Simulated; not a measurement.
# Sb2Be2Na2, a composed functional: a self-consistent calculation at fixed positions

Program: an electronic-structure code (development build), plane waves with its own PAW datasets. The cell is strained, with displaced atoms. It was generated, and needn't be a real material.

## Input

Lengths are in Å, energies in eV and positions fractional. Keys for the starting density, mixing and convergence are left out.

```yaml
crystal:
  lattice:
    - [4.19542, 0.005516, -0.001293]
    - [-2.092933, 3.614422, 0.003697]
    - [-0.002908, 0.007921, 9.400213]
  atoms:
    - { symbol: Sb, position: [0.317412, 0.655824, 0.248155] }
    - { symbol: Sb, position: [0.664399, 0.331103, 0.752183] }
    - { symbol: Be, position: [0.334348, 0.648557, 0.749863] }
    - { symbol: Be, position: [0.673673, 0.327111, 0.246789] }
    - { symbol: Na, position: [0.020505, 0.01582, 0.002125] }
    - { symbol: Na, position: [0.994403, 0.982013, 0.500392] }
kpoints:
  mp_grid: { grid: [5, 5, 2], shift: [0.0, 0.5, 0.0] }
magnetization:
  spin_polarized: false
scf:
  occupations: { method: fermi_dirac, width: 0.0207 }
  lower_state_search: "off"
hamiltonian:
  pseudopotentials: { kind: paw }
  xc: { exchange: slater, correlation: pbe }
basis:
  ecutwfc: 420
```

## Result

- Free energy: -15636.2794 eV per cell, -2606.0466 eV per atom (its zero depends on the PAW datasets)
- Energy extrapolated to zero smearing: -15636.2794 eV per cell
- Valence electrons: 52
- k-points at the start of the run: 26
- Spin: not polarised

Electrons near each atom are the smooth valence density's integral over a sphere (radii in Å: Sb 1.40, Be 1.31, Na 1.40). The spheres may overlap, only waves up to 11 Å⁻¹ are summed, and the values aren't ionic charges.

| Atom | Electrons |
|---|---|
| Sb 1 | 13.26 |
| Sb 2 | 13.26 |
| Be 3 | 1.76 |
| Be 4 | 1.77 |
| Na 5 | 8.23 |
| Na 6 | 8.22 |

Long-wave Fourier components of the smooth valence density, as the integral over the cell of the density times exp(-iG·r), in electrons:

| h k l | d, Å | Re | Im |
|---|---|---|---|
| 0 0 1 | 9.400 | 0.39 | -0.09 |
| 0 0 2 | 4.700 | -10.7 | -0.24 |
| 1 0 0 | 3.633 | 3.93 | -1.19 |
| 1 -1 0 | 3.625 | 2.91 | -0.86 |
| 0 1 0 | 3.617 | 2.60 | -0.41 |
| 1 0 1 | 3.389 | -16.3 | -2.22 |
| 1 0 -1 | 3.389 | 16.0 | -0.02 |
| 1 -1 -1 | 3.384 | -15.7 | -0.01 |
| 1 -1 1 | 3.381 | 15.4 | 0.63 |
| 0 1 1 | 3.378 | 15.3 | -0.99 |
| 0 1 -1 | 3.374 | -15.6 | -2.03 |
| 0 0 3 | 3.133 | -0.74 | -0.22 |
| 1 0 2 | 2.875 | 20.9 | -0.41 |
| 1 0 -2 | 2.874 | 21.7 | 0.07 |

This state isn't known to be the ground state.
